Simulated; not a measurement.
# Na20Hg5P10, PBE: a self-consistent calculation at fixed positions

Program: an electronic-structure code (development build), plane waves with its own PAW datasets. The cell is a slab in vacuum. It was generated, and needn't be a real material.

## Input

Lengths are in Å, energies in eV and positions fractional. Keys for the starting density, mixing and convergence are left out.

```yaml
crystal:
  lattice:
    - [9.218287, 0.0, 0.0]
    - [0.088807, 5.092746, 0.0]
    - [0.0, 0.0, 37.41398503]
  atoms:
    - { symbol: Na, position: [0.543231, 0.007468, 0.27385098] }
    - { symbol: Na, position: [0.378748, 0.452266, 0.39457905] }
    - { symbol: Na, position: [0.211066, 0.977454, 0.49893961] }
    - { symbol: Na, position: [0.072576, 0.484412, 0.61730341] }
    - { symbol: Na, position: [0.897845, 0.025743, 0.72274618] }
    - { symbol: Na, position: [0.261907, 0.463218, 0.29847818] }
    - { symbol: Na, position: [0.119982, 0.943232, 0.40990276] }
    - { symbol: Na, position: [0.937999, 0.504791, 0.52493702] }
    - { symbol: Na, position: [0.775732, 0.98902, 0.63129443] }
    - { symbol: Na, position: [0.622915, 0.514421, 0.75170657] }
    - { symbol: Hg, position: [0.988793, 0.9396, 0.22718778] }
    - { symbol: Hg, position: [0.822767, 0.500167, 0.34218713] }
    - { symbol: Hg, position: [0.67658, 0.004452, 0.45561118] }
    - { symbol: Hg, position: [0.487117, 0.465692, 0.57254716] }
    - { symbol: Hg, position: [0.333107, 0.001483, 0.67670262] }
    - { symbol: P, position: [0.245546, 0.018609, 0.25927609] }
    - { symbol: P, position: [0.088489, 0.47144, 0.36476773] }
    - { symbol: P, position: [0.921968, 0.966077, 0.48052813] }
    - { symbol: P, position: [0.754194, 0.484775, 0.59134178] }
    - { symbol: P, position: [0.615488, 0.984112, 0.69747926] }
    - { symbol: P, position: [0.593091, 0.483119, 0.32773617] }
    - { symbol: P, position: [0.404971, 0.970282, 0.44067497] }
    - { symbol: P, position: [0.248443, 0.476994, 0.54473269] }
    - { symbol: P, position: [0.089132, 0.004928, 0.66190431] }
    - { symbol: P, position: [0.935246, 0.525653, 0.76780789] }
    - { symbol: Na, position: [0.053983, 0.998586, 0.31865] }
    - { symbol: Na, position: [0.901398, 0.50673, 0.43834473] }
    - { symbol: Na, position: [0.749771, 0.011923, 0.54460352] }
    - { symbol: Na, position: [0.571723, 0.494067, 0.65635975] }
    - { symbol: Na, position: [0.411165, 0.009617, 0.77281223] }
    - { symbol: Na, position: [0.754223, 0.428444, 0.26112457] }
    - { symbol: Na, position: [0.603826, 0.95155, 0.36742961] }
    - { symbol: Na, position: [0.41594, 0.45946, 0.4812464] }
    - { symbol: Na, position: [0.271181, 0.978596, 0.59272771] }
    - { symbol: Na, position: [0.093409, 0.471021, 0.70417236] }
kpoints:
  mp_grid: { grid: [2, 4, 1], shift: [0.5, 0.5, 0.0] }
magnetization:
  spin_polarized: false
scf:
  occupations: { method: cold, width: 0.039 }
  lower_state_search: "off"
hamiltonian:
  pseudopotentials: { kind: paw }
  xc: pbe
efield:
  axis: 3
  dipole_correction: true
basis:
  ecutwfc: 420
```

## Result

- Free energy: -106357.1600 eV per cell, -3038.7760 eV per atom (its zero depends on the PAW datasets)
- Energy extrapolated to zero smearing: -106357.1541 eV per cell
- Valence electrons: 330
- k-points at the start of the run: 4
- Spin: not polarised

Electrons near each atom are the smooth valence density's integral over a sphere (radii in Å: Na 1.40, Hg 1.40, P 1.39). The spheres may overlap, only waves up to 11 Å⁻¹ are summed, and the values aren't ionic charges.

| Atom | Electrons |
|---|---|
| Na 1 | 8.22 |
| Na 2 | 8.23 |
| Na 3 | 8.29 |
| Na 4 | 8.23 |
| Na 5 | 8.28 |
| Na 6 | 8.28 |
| Na 7 | 8.25 |
| Na 8 | 8.26 |
| Na 9 | 8.27 |
| Na 10 | 8.22 |
| Hg 11 | 18.48 |
| Hg 12 | 18.80 |
| Hg 13 | 18.62 |
| Hg 14 | 18.64 |
| Hg 15 | 18.66 |
| P 16 | 4.18 |
| P 17 | 4.30 |
| P 18 | 4.41 |
| P 19 | 4.32 |
| P 20 | 4.21 |
| P 21 | 4.65 |
| P 22 | 4.32 |
| P 23 | 4.38 |
| P 24 | 4.49 |
| P 25 | 4.01 |
| Na 26 | 8.27 |
| Na 27 | 8.24 |
| Na 28 | 8.25 |
| Na 29 | 8.26 |
| Na 30 | 8.12 |
| Na 31 | 8.20 |
| Na 32 | 8.24 |
| Na 33 | 8.28 |
| Na 34 | 8.23 |
| Na 35 | 8.29 |

Long-wave Fourier components of the smooth valence density, as its integral over the cell times exp(-iG·r), in electrons:

| h k l | d, Å | Re | Im |
|---|---|---|---|
| 0 0 1 | 37.414 | -183 | -4.63 |
| 0 0 2 | 18.707 | -32.9 | -4.83 |
| 0 0 3 | 12.471 | 48.7 | 7.67 |
| 0 0 4 | 9.354 | 25.3 | 5.25 |
| 1 0 0 | 9.217 | -0.62 | 13.5 |
| 1 0 1 | 8.949 | 30.7 | -35.7 |
| 1 0 -1 | 8.949 | -4.75 | 21.4 |
| 1 0 2 | 8.268 | -39.0 | 7.33 |
| 1 0 -2 | 8.268 | 1.18 | -6.02 |
| 0 0 5 | 7.483 | -15.4 | -9.88 |
| 1 0 3 | 7.412 | 6.31 | 1.83 |
| 1 0 -3 | 7.412 | -8.66 | -12.8 |
| 1 0 4 | 6.565 | 17.9 | 19.3 |
| 1 0 -4 | 6.565 | 2.45 | -4.39 |

This state isn't known to be the ground state.
